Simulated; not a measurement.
# Pd2Na4, PBE +U: a self-consistent calculation at fixed positions

Program: an electronic-structure code (development build), plane waves with its own PAW datasets. The cell is a known structure type with other elements put in, then strained and with its atoms displaced. It was generated, and needn't be a real material.

## Input

Lengths are in Å, energies in eV and positions fractional. Keys for the starting density, mixing and convergence are left out.

```yaml
crystal:
  lattice:
    - [0.032839, 0.040146, 5.454603]
    - [3.679394, -3.552025, 2.722394]
    - [3.691552, 3.597022, -2.678286]
  atoms:
    - { symbol: Pd, position: [0.248692, 0.989704, 0.998422], spin: 1, spin_axis: [0.46288, 0.2232, 0.85786] }
    - { symbol: Pd, position: [0.739187, 0.995657, 0.974454], spin: 1, spin_axis: [-0.16216, -0.46914, -0.86811] }
    - { symbol: Na, position: [0.695958, 0.479615, 0.835203] }
    - { symbol: Na, position: [0.173893, 0.191535, 0.493379] }
    - { symbol: Na, position: [0.363146, 0.497132, 0.196661] }
    - { symbol: Na, position: [0.847732, 0.834968, 0.519696] }
kpoints:
  mp_grid: { grid: [4, 4, 4], shift: [0.0, 0.5, 0.0] }
magnetization:
  noncollinear: true
  spin_orbit: false
scf:
  occupations: { method: gaussian, width: 0.0745 }
hamiltonian:
  pseudopotentials: { kind: paw }
  xc: pbe
  hubbard:
    sites: [{ species: Pd, l: d, u_eff: 3.65 }]
    projectors: all-electron-ortho-atomic
basis:
  ecutwfc: 420
```

## Result

- Free energy: -19891.0210 eV per cell, -3315.1702 eV per atom (its zero depends on the PAW datasets)
- Energy extrapolated to zero smearing: -19891.0181 eV per cell
- Valence electrons: 72
- k-points at the start of the run: 64
- Spin: spinor wavefunctions, with every site's spin moment under 0.01 μB

Electrons near each atom are the smooth valence density's integral over a sphere (radii in Å: Pd 1.40, Na 1.40). The spheres may overlap, only waves up to 11 Å⁻¹ are summed, and the values aren't ionic charges.

| Atom | Electrons |
|---|---|
| Pd 1 | 17.24 |
| Pd 2 | 17.24 |
| Na 3 | 8.31 |
| Na 4 | 8.29 |
| Na 5 | 8.28 |
| Na 6 | 8.31 |

Eigenvalues of the Hubbard occupation matrices (spin and orbital together):

- Pd 1 4d: 0.97 0.97 0.98 0.98 0.99 0.99 0.99 0.99 0.99 0.99
- Pd 2 4d: 0.97 0.97 0.98 0.98 0.99 0.99 0.99 0.99 0.99 0.99

Long-wave Fourier components of the smooth valence density, as its integral over the cell times exp(-iG·r), in electrons:

| h k l | d, Å | Re | Im |
|---|---|---|---|
| 0 0 1 | 5.178 | 22.0 | 2.64 |
| 0 1 0 | 5.115 | 22.3 | -0.28 |
| 1 1 0 | 4.409 | -0.21 | 0.28 |
| 1 0 0 | 4.376 | -0.50 | 0.83 |
| 1 0 -1 | 4.359 | 3.22 | -0.62 |
| 1 1 -1 | 4.314 | 3.08 | -0.91 |
| 0 1 1 | 3.685 | 14.0 | 4.56 |
| 0 1 -1 | 3.594 | 14.6 | -1.99 |
| 1 1 1 | 2.843 | 16.7 | -4.21 |
| 1 0 1 | 2.812 | -22.2 | 4.17 |
| 1 2 0 | 2.805 | -20.0 | 3.30 |
| 1 0 -2 | 2.799 | 20.2 | -0.11 |
| 1 -1 -1 | 2.796 | -20.2 | 0.48 |
| 1 -1 0 | 2.779 | 17.4 | -1.28 |

This state isn't known to be the ground state.
